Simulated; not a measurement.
# O6Dy2Mo6, r2SCAN: a self-consistent calculation at fixed positions

Program: an electronic-structure code (development build), plane waves with its own PAW datasets. The cell is disordered. It was generated, and needn't be a real material.

## Input

Lengths are in Å, energies in eV and positions fractional. Keys for the starting density, mixing and convergence are left out.

```yaml
crystal:
  lattice:
    - [6.106883, 0.30822, 0.206148]
    - [0.269829, 4.578206, -0.494183]
    - [-0.205066, -0.747567, 6.272155]
  atoms:
    - { symbol: O, position: [0.391628, 0.361277, 0.11308] }
    - { symbol: O, position: [0.117861, 0.877741, 0.919033] }
    - { symbol: O, position: [0.158736, 0.869375, 0.175071] }
    - { symbol: O, position: [0.732581, 0.711819, 0.959641] }
    - { symbol: O, position: [0.918508, 0.651909, 0.70845] }
    - { symbol: O, position: [0.560325, 0.581591, 0.083289] }
    - { symbol: Dy, position: [0.472728, 0.013715, 0.33583] }
    - { symbol: Dy, position: [0.016517, 0.314363, 0.391154] }
    - { symbol: Mo, position: [0.037479, 0.493577, 0.999593] }
    - { symbol: Mo, position: [0.181923, 0.832559, 0.595227] }
    - { symbol: Mo, position: [0.738471, 0.170731, 0.050934] }
    - { symbol: Mo, position: [0.597619, 0.566126, 0.559139] }
    - { symbol: Mo, position: [0.388338, 0.274524, 0.777449] }
    - { symbol: Mo, position: [0.781532, 0.053038, 0.65041] }
kpoints:
  mp_grid: { grid: [3, 4, 3], shift: [0.5, 0.5, 0.0] }
magnetization:
  spin_polarized: false
scf:
  occupations: { method: fermi_dirac, width: 0.0101 }
  lower_state_search: standard
hamiltonian:
  pseudopotentials: { kind: paw }
  xc: r2scan
basis:
  ecutwfc: 500
```

## Result

- Free energy: -54424.6119 eV per cell, -3887.4723 eV per atom (its zero depends on the PAW datasets)
- Energy extrapolated to zero smearing: -54424.6093 eV per cell
- Valence electrons: 160
- k-points at the start of the run: 18
- Spin: not polarised

Electrons near each atom are the smooth valence density's integral over a sphere (radii in Å: O 0.95, Dy 1.40, Mo 1.40). The spheres may overlap, only waves up to 11 Å⁻¹ are summed, and the values aren't ionic charges.

| Atom | Electrons |
|---|---|
| O 1 | 5.79 |
| O 2 | 5.72 |
| O 3 | 5.72 |
| O 4 | 5.79 |
| O 5 | 5.84 |
| O 6 | 5.82 |
| Dy 7 | 18.45 |
| Dy 8 | 18.42 |
| Mo 9 | 13.04 |
| Mo 10 | 13.14 |
| Mo 11 | 13.16 |
| Mo 12 | 12.98 |
| Mo 13 | 13.05 |
| Mo 14 | 13.31 |

Long-wave Fourier components of the smooth valence density, as its integral over the cell times exp(-iG·r), in electrons:

| h k l | d, Å | Re | Im |
|---|---|---|---|
| 0 0 1 | 6.156 | -5.21 | 0.90 |
| 1 0 0 | 6.083 | 1.14 | 2.71 |
| 0 1 0 | 4.468 | 3.35 | -10.9 |
| 1 0 1 | 4.369 | -2.85 | 8.96 |
| 1 0 -1 | 4.286 | 8.31 | -1.71 |
| 0 1 -1 | 4.082 | -0.34 | 5.05 |
| 1 1 0 | 3.799 | -4.89 | 0.84 |
| 1 1 -1 | 3.530 | 20.5 | 8.00 |
| 1 -1 0 | 3.431 | -12.7 | -4.97 |
| 0 1 1 | 3.280 | -20.8 | -3.90 |
| 1 -1 1 | 3.264 | 16.0 | 11.5 |
| 0 0 2 | 3.078 | 12.1 | -6.60 |
| 2 0 0 | 3.042 | 15.8 | -9.75 |
| 1 1 1 | 3.000 | -14.8 | 26.2 |

This state isn't known to be the ground state.
